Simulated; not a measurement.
# PrCuGa3, r2SCAN: a self-consistent calculation at fixed positions

Program: an electronic-structure code (development build), plane waves with its own PAW datasets. The cell matches entry 4344613 of the Crystallography Open Database, at 1.025 times its volume per atom.

## Input

Lengths are in Å, energies in eV and positions fractional. Keys for the starting density, mixing and convergence are left out.

```yaml
crystal:
  lattice:
    - [-2.12194595, 2.12194595, 5.28772394]
    - [2.12194595, -2.12194595, 5.28772394]
    - [2.12194595, 2.12194595, -5.28772394]
  atoms:
    - { symbol: Pr, position: [0.1486, 0.1486, 0.0], spin: 2.0 }
    - { symbol: Cu, position: [0.51808, 0.51808, 0.0], spin: 1.0 }
    - { symbol: Ga, position: [0.89842, 0.39842, 0.5] }
    - { symbol: Ga, position: [0.39842, 0.89842, 0.5] }
    - { symbol: Ga, position: [0.7444, 0.7444, 0.0] }
kpoints:
  mp_grid: { grid: [5, 5, 6], shift: [0.5, 0.5, 0.5] }
magnetization:
  spin_polarized: true
scf:
  occupations: { method: fermi_dirac, width: 0.1409 }
hamiltonian:
  pseudopotentials: { kind: paw }
  xc: r2scan
basis:
  ecutwfc: 500
```

## Result

- Free energy: -24953.7205 eV per cell, -4990.7441 eV per atom (its zero depends on the PAW datasets)
- Energy extrapolated to zero smearing: -24953.5739 eV per cell
- Valence electrons: 71
- k-points at the start of the run: 45
- Spin: collinear
- Total spin moment of the cell: about 2.4 μB

Electrons near each atom are the smooth valence density's integral over a sphere (radii in Å: Pr 1.40, Cu 1.40, Ga 1.40). The spheres may overlap, only waves up to 11 Å⁻¹ are summed, and the values aren't ionic charges. The spin moments are the program's own, from other spheres that don't overlap.

| Atom | Electrons | Spin moment, μB |
|---|---|---|
| Pr 1 | 10.40 | 2.26 |
| Cu 2 | 18.78 | -0.01 |
| Ga 3 | 12.11 | -0.01 |
| Ga 4 | 12.11 | -0.01 |
| Ga 5 | 12.28 | -0.01 |

Long-wave Fourier components of the smooth valence density, as its integral over the cell times exp(-iG·r), in electrons:

| h k l | d, Å | Re | Im |
|---|---|---|---|
| 1 1 -1 | 5.288 | 9.32 | 7.84 |
| 1 0 -1 | 3.939 | -11.9 | 6.02 |
| 0 1 0 | 3.939 | -11.9 | 6.02 |
| 0 1 -1 | 3.939 | -11.9 | 6.02 |
| 1 0 0 | 3.939 | -11.9 | 6.02 |
| 0 0 1 | 3.001 | 11.0 | 0.00 |
| 1 -1 0 | 3.001 | 11.0 | 0.00 |
| 1 2 -2 | 2.712 | -16.7 | -5.52 |
| 1 2 -1 | 2.712 | -16.7 | -5.52 |
| 2 1 -2 | 2.712 | -16.7 | -5.52 |
| 2 1 -1 | 2.712 | -16.7 | -5.52 |
| 2 2 -2 | 2.644 | 2.86 | 7.11 |
| 0 2 -1 | 2.610 | -1.31 | -24.0 |
| 1 1 -2 | 2.610 | -1.31 | -24.0 |

This state isn't known to be the ground state. An open f shell has many self-consistent states, and a run often ends in a higher one.
